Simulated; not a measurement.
# Tl2YbSi2, r2SCAN: a self-consistent calculation at fixed positions

Program: an electronic-structure code (development build), plane waves with its own PAW datasets. The cell is a known structure type with other elements put in, at an estimated volume. It was generated, and needn't be a real material.

## Input

Lengths are in Å, energies in eV and positions fractional. Keys for the starting density, mixing and convergence are left out.

```yaml
crystal:
  lattice:
    - [0.0, 4.494606, 0.0]
    - [4.494606, 0.0, 0.0]
    - [2.247303, 2.247303, -5.604247]
  atoms:
    - { symbol: Tl, position: [0.75, 0.25, 0.5] }
    - { symbol: Tl, position: [0.25, 0.75, 0.5] }
    - { symbol: Yb, position: [0.0, 0.0, 0.0] }
    - { symbol: Si, position: [0.383, 0.383, 0.234] }
    - { symbol: Si, position: [0.617, 0.617, 0.766] }
kpoints:
  mp_grid: { grid: [4, 4, 3], shift: [0.0, 0.0, 0.0] }
magnetization:
  spin_polarized: false
scf:
  occupations: { method: gaussian, width: 0.2927 }
  lower_state_search: standard
hamiltonian:
  pseudopotentials: { kind: paw }
  xc: r2scan
basis:
  ecutwfc: 500
```

## Result

- Free energy: -37999.6597 eV per cell, -7599.9319 eV per atom (its zero depends on the PAW datasets)
- Energy extrapolated to zero smearing: -37999.5991 eV per cell
- Valence electrons: 58
- k-points at the start of the run: 17
- Spin: not polarised

Electrons near each atom are the smooth valence density's integral over a sphere (radii in Å: Tl 1.40, Yb 1.40, Si 1.40). The spheres may overlap, only waves up to 11 Å⁻¹ are summed, and the values aren't ionic charges.

| Atom | Electrons |
|---|---|
| Tl 1 | 11.54 |
| Tl 2 | 11.54 |
| Yb 3 | 21.94 |
| Si 4 | 3.28 |
| Si 5 | 3.28 |

Long-wave Fourier components of the smooth valence density, as its integral over the cell times exp(-iG·r), in electrons:

| h k l | d, Å | Re | Im |
|---|---|---|---|
| 0 0 1 | 5.604 | 0.33 | 0.00 |
| 0 1 0 | 4.172 | 16.1 | 0.00 |
| 0 1 1 | 4.172 | 16.0 | 0.00 |
| 1 0 0 | 4.172 | 16.1 | 0.00 |
| 1 0 1 | 4.172 | 16.0 | 0.00 |
| 1 1 1 | 3.178 | 4.68 | 0.00 |
| 1 -1 0 | 3.178 | 4.69 | 0.00 |
| 0 1 2 | 2.873 | 17.2 | 0.00 |
| 0 1 -1 | 2.873 | 17.2 | 0.00 |
| 1 0 2 | 2.873 | 17.2 | 0.00 |
| 1 0 -1 | 2.873 | 17.2 | 0.00 |
| 0 0 2 | 2.802 | 26.9 | 0.00 |
| 1 1 0 | 2.765 | 28.4 | 0.00 |
| 1 1 2 | 2.765 | 28.4 | 0.00 |

This state isn't known to be the ground state.
